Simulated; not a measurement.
# HGeSrV, PBE with spin-orbit coupling: a self-consistent calculation at fixed positions

Program: an electronic-structure code (development build), plane waves with its own PAW datasets. The cell is a known structure type with other elements put in, at an estimated volume. It was generated, and needn't be a real material.

## Input

Lengths are in Å, energies in eV and positions fractional. Keys for the starting density, mixing and convergence are left out.

```yaml
crystal:
  lattice:
    - [2.10493, 3.645845, 0.0]
    - [-2.10493, 3.645845, 0.0]
    - [0.0, 0.0, 4.973047]
  atoms:
    - { symbol: H, position: [0.6667, 0.6666, 0.9067] }
    - { symbol: Ge, position: [0.3333, 0.3334, 0.4352] }
    - { symbol: Sr, position: [0.0, 0.0, 0.0] }
    - { symbol: V, position: [0.6667, 0.6666, 0.5567], spin: 2, spin_axis: [0.91677, 0.35777, 0.17757] }
kpoints:
  mp_grid: { grid: [5, 5, 4], shift: [0.0, 0.0, 0.0] }
magnetization:
  noncollinear: true
  spin_orbit: true
scf:
  occupations: { method: fermi_dirac }
hamiltonian:
  pseudopotentials: { kind: paw_fr }
  xc: pbe
basis:
  ecutwfc: 420
```

## Result

- Free energy: -10768.9717 eV per cell, -2692.2429 eV per atom (its zero depends on the PAW datasets)
- Energy extrapolated to zero smearing: -10768.9439 eV per cell
- Valence electrons: 38
- k-points at the start of the run: 100
- Spin: spinor wavefunctions
- Total spin moment of the cell: about (1.8, 0.7, 0.3) μB

Electrons near each atom are the smooth valence density's integral over a sphere (radii in Å: H 0.66, Ge 1.40, Sr 1.40, V 1.40). The spheres may overlap, only waves up to 11 Å⁻¹ are summed, and the values aren't ionic charges. The spin moments are the program's own, under a smooth weight round each atom that overlaps its neighbours', so an atom can show some of a neighbour's spin and they needn't add up to the total.

| Atom | Electrons | Spin moment (x, y, z), μB |
|---|---|---|
| H 1 | 0.70 | 0.22, 0.09, 0.04 |
| Ge 2 | 13.15 | -0.07, -0.03, -0.01 |
| Sr 3 | 8.06 | 0.02, 0.01, 0.00 |
| V 4 | 12.18 | 1.56, 0.61, 0.30 |

Long-wave Fourier components of the smooth valence density, as its integral over the cell times exp(-iG·r), in electrons:

| h k l | d, Å | Re | Im |
|---|---|---|---|
| 0 0 1 | 4.973 | -13.4 | -0.51 |
| 0 1 0 | 3.646 | -4.83 | -0.45 |
| 1 0 0 | 3.646 | -4.82 | -0.45 |
| 1 1 0 | 3.646 | -4.82 | 0.45 |
| 0 1 1 | 2.940 | 6.33 | 1.75 |
| 0 1 -1 | 2.940 | 18.6 | 1.30 |
| 1 0 1 | 2.940 | 6.32 | 1.75 |
| 1 0 -1 | 2.940 | 18.6 | 1.30 |
| 1 1 1 | 2.940 | 18.6 | -1.30 |
| 1 1 -1 | 2.940 | 6.32 | -1.75 |
| 0 0 2 | 2.486 | 15.1 | 2.23 |
| 1 -1 0 | 2.105 | 16.7 | 0.00 |
| 1 2 0 | 2.105 | 16.7 | 0.00 |
| 2 1 0 | 2.105 | 16.7 | 0.00 |

This state isn't known to be the ground state.
